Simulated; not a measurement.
# F4NiRu, PBE +U: a self-consistent calculation at fixed positions

Program: an electronic-structure code (development build), plane waves with its own PAW datasets. The cell is a crystal's, with a point defect. It was generated, and needn't be a real material.

## Input

Lengths are in Å, energies in eV and positions fractional. Keys for the starting density, mixing and convergence are left out.

```yaml
crystal:
  lattice:
    - [4.584221, 0.073138, 0.092781]
    - [0.073138, 4.61052, 0.018395]
    - [0.061531, 0.012199, 3.012119]
  atoms:
    - { symbol: F, position: [0.267932, 0.302252, 0.982811] }
    - { symbol: F, position: [0.204262, 0.792928, 0.489989] }
    - { symbol: F, position: [0.67763, 0.690311, 0.001473] }
    - { symbol: F, position: [0.846309, 0.173249, 0.514546] }
    - { symbol: Ni, position: [0.986113, 0.983747, 0.98365] }
    - { symbol: Ru, position: [0.486265, 0.499106, 0.520427] }
kpoints:
  mp_grid: { grid: [4, 4, 6], shift: [0.0, 0.5, 0.5] }
magnetization:
  spin_polarized: false
scf:
  occupations: { method: gaussian, width: 0.0177 }
  lower_state_search: "off"
hamiltonian:
  pseudopotentials: { kind: paw }
  xc: pbe
  hubbard:
    projectors: all-electron-ortho-atomic
    sites:
      - { species: Ni, l: d, u_eff: 3.25 }
      - { species: Ru, l: d, u_eff: 1.84 }
basis:
  ecutwfc: 420
```

## Result

- Free energy: -14944.0732 eV per cell, -2490.6789 eV per atom (its zero depends on the PAW datasets)
- Energy extrapolated to zero smearing: -14944.0729 eV per cell
- Valence electrons: 62
- k-points at the start of the run: 48
- Spin: not polarised

Electrons near each atom are the smooth valence density's integral over a sphere (radii in Å: F 0.96, Ni 1.38, Ru 1.40). The spheres may overlap, only waves up to 11 Å⁻¹ are summed, and the values aren't ionic charges.

| Atom | Electrons |
|---|---|
| F 1 | 6.79 |
| F 2 | 6.82 |
| F 3 | 6.81 |
| F 4 | 6.79 |
| Ni 5 | 18.37 |
| Ru 6 | 15.77 |

Eigenvalues of the Hubbard occupation matrices (for one spin):

- Ni 5 3d: 0.54 0.76 0.99 0.99 1.00
- Ru 6 4d: 0.24 0.26 0.93 0.94 0.99

Long-wave Fourier components of the smooth valence density, as its integral over the cell times exp(-iG·r), in electrons:

| h k l | d, Å | Re | Im |
|---|---|---|---|
| 0 1 0 | 4.609 | 3.26 | 1.88 |
| 1 0 0 | 4.580 | 4.97 | -1.18 |
| 1 1 0 | 3.301 | 26.5 | 1.24 |
| 1 -1 0 | 3.198 | 27.7 | 4.25 |
| 0 0 1 | 3.010 | 3.91 | 3.33 |
| 1 0 1 | 2.563 | 13.6 | 2.40 |
| 0 1 1 | 2.528 | 14.6 | 1.05 |
| 0 1 -1 | 2.512 | 12.3 | 0.65 |
| 1 0 -1 | 2.470 | 13.3 | 1.60 |
| 0 2 0 | 2.304 | 5.39 | 0.72 |
| 2 0 0 | 2.290 | 6.06 | 2.50 |
| 1 1 1 | 2.263 | -12.1 | 2.39 |
| 1 -1 1 | 2.218 | 18.3 | 1.55 |
| 1 1 -1 | 2.187 | -10.6 | -1.11 |

This state isn't known to be the ground state.
